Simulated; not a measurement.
# Sc5Au4Si6, r2SCAN: a self-consistent calculation at fixed positions

Program: an electronic-structure code (development build), plane waves with its own PAW datasets. The cell is a known structure type with other elements put in, at an estimated volume. It was generated, and needn't be a real material.

## Input

Lengths are in Å, energies in eV and positions fractional. Keys for the starting density, mixing and convergence are left out.

```yaml
crystal:
  lattice:
    - [-2.058017, 4.895625, 6.810031]
    - [4.116035, 0.0, 0.0]
    - [2.058017, 4.895625, -6.810031]
  atoms:
    - { symbol: Sc, position: [0.0, 0.0, 0.0] }
    - { symbol: Sc, position: [0.27248, 0.27248, 0.72752] }
    - { symbol: Sc, position: [0.72752, 0.72752, 0.27248] }
    - { symbol: Sc, position: [0.6719, 0.5, 0.6719] }
    - { symbol: Sc, position: [0.3281, 0.5, 0.3281] }
    - { symbol: Au, position: [0.43572, 0.16844, 0.09884] }
    - { symbol: Au, position: [0.90116, 0.16844, 0.56428] }
    - { symbol: Au, position: [0.56428, 0.83156, 0.90116] }
    - { symbol: Au, position: [0.09884, 0.83156, 0.43572] }
    - { symbol: Si, position: [0.72997, 0.35364, 0.02269] }
    - { symbol: Si, position: [0.97731, 0.35364, 0.27003] }
    - { symbol: Si, position: [0.27003, 0.64636, 0.97731] }
    - { symbol: Si, position: [0.02269, 0.64636, 0.72997] }
    - { symbol: Si, position: [0.41114, 0.91114, 0.58886] }
    - { symbol: Si, position: [0.58886, 0.08886, 0.41114] }
kpoints:
  mp_grid: { grid: [3, 5, 3], shift: [0.5, 0.5, 0.5] }
magnetization:
  spin_polarized: false
scf:
  occupations: { method: fermi_dirac }
  lower_state_search: "off"
hamiltonian:
  pseudopotentials: { kind: paw }
  xc: r2scan
basis:
  ecutwfc: 500
```

## Result

- Free energy: -67201.9624 eV per cell, -4480.1308 eV per atom (its zero depends on the PAW datasets)
- Energy extrapolated to zero smearing: -67201.8529 eV per cell
- Valence electrons: 155
- k-points at the start of the run: 16
- Spin: not polarised

Electrons near each atom are the smooth valence density's integral over a sphere (radii in Å: Sc 1.40, Au 1.40, Si 1.40). The spheres may overlap, only waves up to 11 Å⁻¹ are summed, and the values aren't ionic charges.

| Atom | Electrons |
|---|---|
| Sc 1 | 9.28 |
| Sc 2 | 9.52 |
| Sc 3 | 9.52 |
| Sc 4 | 9.47 |
| Sc 5 | 9.47 |
| Au 6 | 18.06 |
| Au 7 | 18.06 |
| Au 8 | 18.06 |
| Au 9 | 18.06 |
| Si 10 | 3.52 |
| Si 11 | 3.52 |
| Si 12 | 3.52 |
| Si 13 | 3.52 |
| Si 14 | 3.59 |
| Si 15 | 3.59 |

Long-wave Fourier components of the smooth valence density, as its integral over the cell times exp(-iG·r), in electrons:

| h k l | d, Å | Re | Im |
|---|---|---|---|
| 0 0 1 | 7.950 | -5.91 | 0.00 |
| 1 0 0 | 7.950 | -5.91 | 0.00 |
| 1 0 -1 | 6.810 | -25.8 | 0.00 |
| 1 0 1 | 4.896 | -39.7 | 0.00 |
| 1 0 -2 | 4.119 | 8.16 | 0.00 |
| 2 0 -1 | 4.119 | 8.16 | 0.00 |
| 0 0 2 | 3.975 | 14.8 | 0.00 |
| 2 0 0 | 3.975 | 14.8 | 0.00 |
| 0 1 0 | 3.940 | 16.5 | 0.00 |
| 1 -1 -1 | 3.940 | 16.5 | 0.00 |
| 0 1 1 | 3.794 | 14.6 | 0.00 |
| 1 -1 0 | 3.794 | 14.6 | 0.00 |
| 2 0 -2 | 3.405 | 1.66 | 0.00 |
| 0 1 -1 | 3.315 | 2.74 | 0.00 |

This state isn't known to be the ground state.
